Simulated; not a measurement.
# AmO2, r2SCAN +U with spin-orbit coupling: a self-consistent calculation at fixed positions

Program: an electronic-structure code (development build), plane waves with its own PAW datasets. The cell is a known structure type with other elements put in, at an estimated volume. It was generated, and needn't be a real material.

## Input

Lengths are in Å, energies in eV and positions fractional. Keys for the starting density, mixing and convergence are left out.

```yaml
crystal:
  lattice:
    - [0.0, 2.72490533, 2.72490533]
    - [2.72490533, 0.0, 2.72490533]
    - [2.72490533, 2.72490533, 0.0]
  atoms:
    - { symbol: Am, position: [0.0, 0.0, 0.0] }
    - { symbol: O, position: [0.25, 0.25, 0.25] }
    - { symbol: O, position: [0.75, 0.75, 0.75] }
kpoints:
  mp_grid: { grid: [6, 6, 6], shift: [0.0, 0.0, 0.0] }
magnetization:
  noncollinear: true
  spin_orbit: true
scf:
  occupations: { method: fermi_dirac }
hamiltonian:
  pseudopotentials: { kind: paw_fr }
  xc: r2scan
  hubbard:
    projectors: all-electron-ortho-atomic
    sites: [{ species: Am, l: f, u: 6.04, j: 0.73 }]
basis:
  ecutwfc: 500
```

## Result

- Free energy: -16733.2470 eV per cell, -5577.7490 eV per atom (its zero depends on the PAW datasets)
- Energy extrapolated to zero smearing: -16733.1879 eV per cell
- Valence electrons: 29
- k-points at the start of the run: 16
- Spin: spinor wavefunctions, with every site's spin moment under 0.01 μB

Electrons near each atom are the smooth valence density's integral over a sphere (radii in Å: Am 1.40, O 0.95). The spheres may overlap, only waves up to 11 Å⁻¹ are summed, and the values aren't ionic charges.

| Atom | Electrons |
|---|---|
| Am 1 | 14.28 |
| O 2 | 5.71 |
| O 3 | 5.71 |

Eigenvalues of the Hubbard occupation matrices (spin and orbital together):

- Am 1 5f: 0.02 0.02 0.02 0.02 0.02 0.02 0.05 0.05 0.91 0.91 0.97 0.97 0.97 0.97

Long-wave Fourier components of the smooth valence density, as the integral over the cell of the density times exp(-iG·r), in electrons:

| h k l | d, Å | Re | Im |
|---|---|---|---|
| 0 1 0 | 3.146 | 9.00 | 0.00 |
| 1 0 0 | 3.146 | 9.00 | 0.00 |
| 1 1 1 | 3.146 | 9.00 | 0.00 |
| 0 0 1 | 3.146 | 9.00 | 0.00 |
| 0 1 1 | 2.725 | -0.90 | 0.00 |
| 1 0 1 | 2.725 | -0.90 | 0.00 |
| 1 1 0 | 2.725 | -0.90 | 0.00 |
| 1 2 1 | 1.927 | 9.98 | 0.00 |
| 2 1 1 | 1.927 | 9.98 | 0.00 |
| 0 1 -1 | 1.927 | 9.98 | 0.00 |
| 1 0 -1 | 1.927 | 9.98 | 0.00 |
| 1 1 2 | 1.927 | 9.98 | 0.00 |
| 1 -1 0 | 1.927 | 9.98 | 0.00 |
| 1 2 2 | 1.643 | 2.79 | 0.00 |

A later search on this cell and these settings reached a state 475 meV per atom lower, so the state above isn't the ground state. An open f shell has many self-consistent states, and a run often ends in a higher one.
